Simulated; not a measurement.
# Au2CeGa3, a composed functional: a self-consistent calculation at fixed positions

Program: an electronic-structure code (development build), plane waves with its own PAW datasets. The cell is a known structure type with other elements put in, then strained and with its atoms displaced. It was generated, and needn't be a real material.

## Input

Lengths are in Å, energies in eV and positions fractional. Keys for the starting density, mixing and convergence are left out.

```yaml
crystal:
  lattice:
    - [5.480099, -0.027397, -0.028828]
    - [-2.763776, 4.798903, 0.017778]
    - [-0.022724, 0.003062, 4.311678]
  atoms:
    - { symbol: Au, position: [0.338375, 0.662197, 0.973002] }
    - { symbol: Au, position: [0.651246, 0.322536, 0.011675] }
    - { symbol: Ce, position: [0.007439, 0.007568, 0.008915] }
    - { symbol: Ga, position: [0.497879, 0.014164, 0.489356] }
    - { symbol: Ga, position: [0.490887, 0.483984, 0.508714] }
    - { symbol: Ga, position: [0.984285, 0.496241, 0.499464] }
kpoints:
  mp_grid: { grid: [4, 4, 4], shift: [0.0, 0.5, 0.5] }
magnetization:
  spin_polarized: false
scf:
  occupations: { method: fermi_dirac }
  lower_state_search: "off"
hamiltonian:
  pseudopotentials: { kind: paw }
  xc: { exchange: { rpbe: 0.29, rpw86: 0.71 }, correlation: lyp }
basis:
  ecutwfc: 420
```

## Result

- Free energy: -44424.5972 eV per cell, -7404.0995 eV per atom (its zero depends on the PAW datasets)
- Energy extrapolated to zero smearing: -44424.4754 eV per cell
- Valence electrons: 89
- k-points at the start of the run: 32
- Spin: not polarised

Electrons near each atom are the smooth valence density's integral over a sphere (radii in Å: Au 1.40, Ce 1.40, Ga 1.40). The spheres may overlap, only waves up to 11 Å⁻¹ are summed, and the values aren't ionic charges.

| Atom | Electrons |
|---|---|
| Au 1 | 18.04 |
| Au 2 | 18.18 |
| Ce 3 | 9.31 |
| Ga 4 | 12.25 |
| Ga 5 | 12.26 |
| Ga 6 | 12.21 |

Long-wave Fourier components of the smooth valence density, as its integral over the cell times exp(-iG·r), in electrons:

| h k l | d, Å | Re | Im |
|---|---|---|---|
| 0 1 0 | 4.785 | -18.1 | -3.45 |
| 1 -1 0 | 4.776 | -17.3 | -2.20 |
| 1 0 0 | 4.735 | -20.3 | -0.64 |
| 0 0 1 | 4.311 | 4.66 | 0.84 |
| 1 -1 -1 | 3.216 | 5.82 | 1.77 |
| 0 1 1 | 3.205 | 0.00 | -1.03 |
| 1 0 -1 | 3.201 | -1.69 | -0.05 |
| 0 1 -1 | 3.201 | 5.23 | 3.16 |
| 1 -1 1 | 3.185 | 0.34 | 2.52 |
| 1 0 1 | 3.175 | 3.32 | -1.60 |
| 1 -2 0 | 2.769 | 17.1 | -1.15 |
| 1 1 0 | 2.745 | 16.5 | 2.31 |
| 2 -1 0 | 2.740 | 16.6 | -0.45 |
| 0 2 0 | 2.393 | 16.4 | -0.68 |

This state isn't known to be the ground state.
